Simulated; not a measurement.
# Al2V4O8, r2SCAN: a self-consistent calculation at fixed positions

Program: an electronic-structure code (development build), plane waves with its own PAW datasets. The cell is disordered. It was generated, and needn't be a real material.

## Input

Lengths are in Å, energies in eV and positions fractional. Keys for the starting density, mixing and convergence are left out.

```yaml
crystal:
  lattice:
    - [5.837902, 0.11665, 0.406892]
    - [-0.609552, 4.430982, 0.787939]
    - [0.307091, -0.192783, 5.351679]
  atoms:
    - { symbol: Al, position: [0.92091, 0.125263, 0.361968] }
    - { symbol: Al, position: [0.648629, 0.481116, 0.086211] }
    - { symbol: V, position: [0.704761, 0.479801, 0.607918] }
    - { symbol: V, position: [0.120485, 0.66231, 0.301692] }
    - { symbol: V, position: [0.24408, 0.164837, 0.943266] }
    - { symbol: V, position: [0.345215, 0.173854, 0.428082] }
    - { symbol: O, position: [0.716271, 0.946129, 0.684883] }
    - { symbol: O, position: [0.616579, 0.876991, 0.373331] }
    - { symbol: O, position: [0.919993, 0.813189, 0.977908] }
    - { symbol: O, position: [0.4502, 0.795518, 0.664327] }
    - { symbol: O, position: [0.39065, 0.698516, 0.973113] }
    - { symbol: O, position: [0.957667, 0.175731, 0.715444] }
    - { symbol: O, position: [0.62837, 0.916673, 0.993157] }
    - { symbol: O, position: [0.848189, 0.164427, 0.011137] }
kpoints:
  mp_grid: { grid: [3, 4, 4], shift: [0.0, 0.0, 0.0] }
magnetization:
  spin_polarized: false
scf:
  occupations: { method: tetrahedron }
  lower_state_search: "off"
hamiltonian:
  pseudopotentials: { kind: paw }
  xc: r2scan
basis:
  ecutwfc: 500
```

## Result

- Free energy: -17265.9181 eV per cell, -1233.2799 eV per atom (its zero depends on the PAW datasets)
- Valence electrons: 106
- k-points at the start of the run: 26
- Spin: not polarised

Electrons near each atom are the smooth valence density's integral over a sphere (radii in Å: Al 1.40, V 1.40, O 0.95). The spheres may overlap, only waves up to 11 Å⁻¹ are summed, and the values aren't ionic charges.

| Atom | Electrons |
|---|---|
| Al 1 | 3.19 |
| Al 2 | 2.86 |
| V 3 | 12.27 |
| V 4 | 12.14 |
| V 5 | 11.96 |
| V 6 | 12.27 |
| O 7 | 5.72 |
| O 8 | 5.68 |
| O 9 | 5.67 |
| O 10 | 5.63 |
| O 11 | 5.70 |
| O 12 | 5.72 |
| O 13 | 5.68 |
| O 14 | 5.81 |

Long-wave Fourier components of the smooth valence density, as the integral over the cell of the density times exp(-iG·r), in electrons:

| h k l | d, Å | Re | Im |
|---|---|---|---|
| 1 0 0 | 5.764 | -5.40 | 1.22 |
| 0 0 1 | 5.265 | 0.16 | 5.44 |
| 0 1 0 | 4.470 | 13.6 | 1.57 |
| 1 0 1 | 4.193 | -5.11 | -8.13 |
| 1 -1 0 | 3.759 | 3.68 | 3.90 |
| 0 1 1 | 3.681 | 16.0 | 4.92 |
| 1 0 -1 | 3.640 | 21.0 | 0.70 |
| 1 1 0 | 3.342 | -9.94 | -5.05 |
| 0 1 -1 | 3.187 | 3.45 | -1.83 |
| 1 -1 -1 | 3.104 | 11.9 | 2.45 |
| 1 1 1 | 3.101 | 21.8 | 7.93 |
| 1 -1 1 | 3.017 | -1.76 | 19.9 |
| 2 0 0 | 2.882 | -11.8 | 0.72 |
| 2 0 1 | 2.693 | -7.23 | 4.51 |

This state isn't known to be the ground state.
